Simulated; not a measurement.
# BaSnAg2S4, PBE: a self-consistent calculation at fixed positions

Program: an electronic-structure code (development build), plane waves with its own PAW datasets. The cell is a known structure type with other elements put in, at an estimated volume. It was generated, and needn't be a real material.

## Input

Lengths are in Å, energies in eV and positions fractional. Keys for the starting density, mixing and convergence are left out.

```yaml
crystal:
  lattice:
    - [-3.476765, 3.664397, 4.073914]
    - [3.476765, -3.664397, 4.073914]
    - [3.476765, 3.664397, -4.073914]
  atoms:
    - { symbol: Ba, position: [0.0, 0.0, 0.0] }
    - { symbol: Sn, position: [0.5, 0.5, 0.0] }
    - { symbol: Ag, position: [0.69269, 0.19269, 0.5] }
    - { symbol: Ag, position: [0.30731, 0.80731, 0.5] }
    - { symbol: S, position: [0.52386, 0.53313, 0.40103] }
    - { symbol: S, position: [0.1321, 0.12283, 0.59897] }
    - { symbol: S, position: [0.47614, 0.87717, 0.00927] }
    - { symbol: S, position: [0.8679, 0.46687, 0.99073] }
kpoints:
  mp_grid: { grid: [4, 4, 4], shift: [0.0, 0.0, 0.0] }
magnetization:
  spin_polarized: false
scf:
  occupations: { method: fermi_dirac, width: 0.0168 }
  lower_state_search: "off"
hamiltonian:
  pseudopotentials: { kind: paw }
  xc: pbe
basis:
  ecutwfc: 420
```

## Result

- Free energy: -30769.3078 eV per cell, -3846.1635 eV per atom (its zero depends on the PAW datasets)
- Energy extrapolated to zero smearing: -30769.3078 eV per cell
- Valence electrons: 86
- k-points at the start of the run: 18
- Spin: not polarised

Electrons near each atom are the smooth valence density's integral over a sphere (radii in Å: Ba 1.40, Sn 1.40, Ag 1.40, S 1.32). The spheres may overlap, only waves up to 11 Å⁻¹ are summed, and the values aren't ionic charges.

| Atom | Electrons |
|---|---|
| Ba 1 | 7.31 |
| Sn 2 | 12.28 |
| Ag 3 | 17.99 |
| Ag 4 | 17.99 |
| S 5 | 5.31 |
| S 6 | 5.31 |
| S 7 | 5.31 |
| S 8 | 5.31 |

Long-wave Fourier components of the smooth valence density, as its integral over the cell times exp(-iG·r), in electrons:

| h k l | d, Å | Re | Im |
|---|---|---|---|
| 0 1 -1 | 5.449 | -19.3 | 0.00 |
| 1 0 0 | 5.449 | -19.3 | 0.00 |
| 0 1 0 | 5.289 | 4.56 | 0.00 |
| 1 0 -1 | 5.289 | 4.56 | 0.00 |
| 0 0 1 | 5.044 | -13.3 | 0.00 |
| 1 -1 0 | 5.044 | -13.3 | 0.00 |
| 1 1 -1 | 4.074 | -15.9 | 0.00 |
| 1 -1 1 | 3.664 | 31.7 | 0.00 |
| 1 -1 -1 | 3.477 | 30.0 | 0.00 |
| 0 2 -1 | 3.169 | 31.3 | 8.72 |
| 1 1 0 | 3.169 | 31.3 | -8.72 |
| 1 1 -2 | 3.169 | 31.3 | -8.72 |
| 2 0 -1 | 3.169 | 31.3 | 8.72 |
| 0 1 -2 | 3.012 | 5.37 | 5.77 |

This state isn't known to be the ground state.
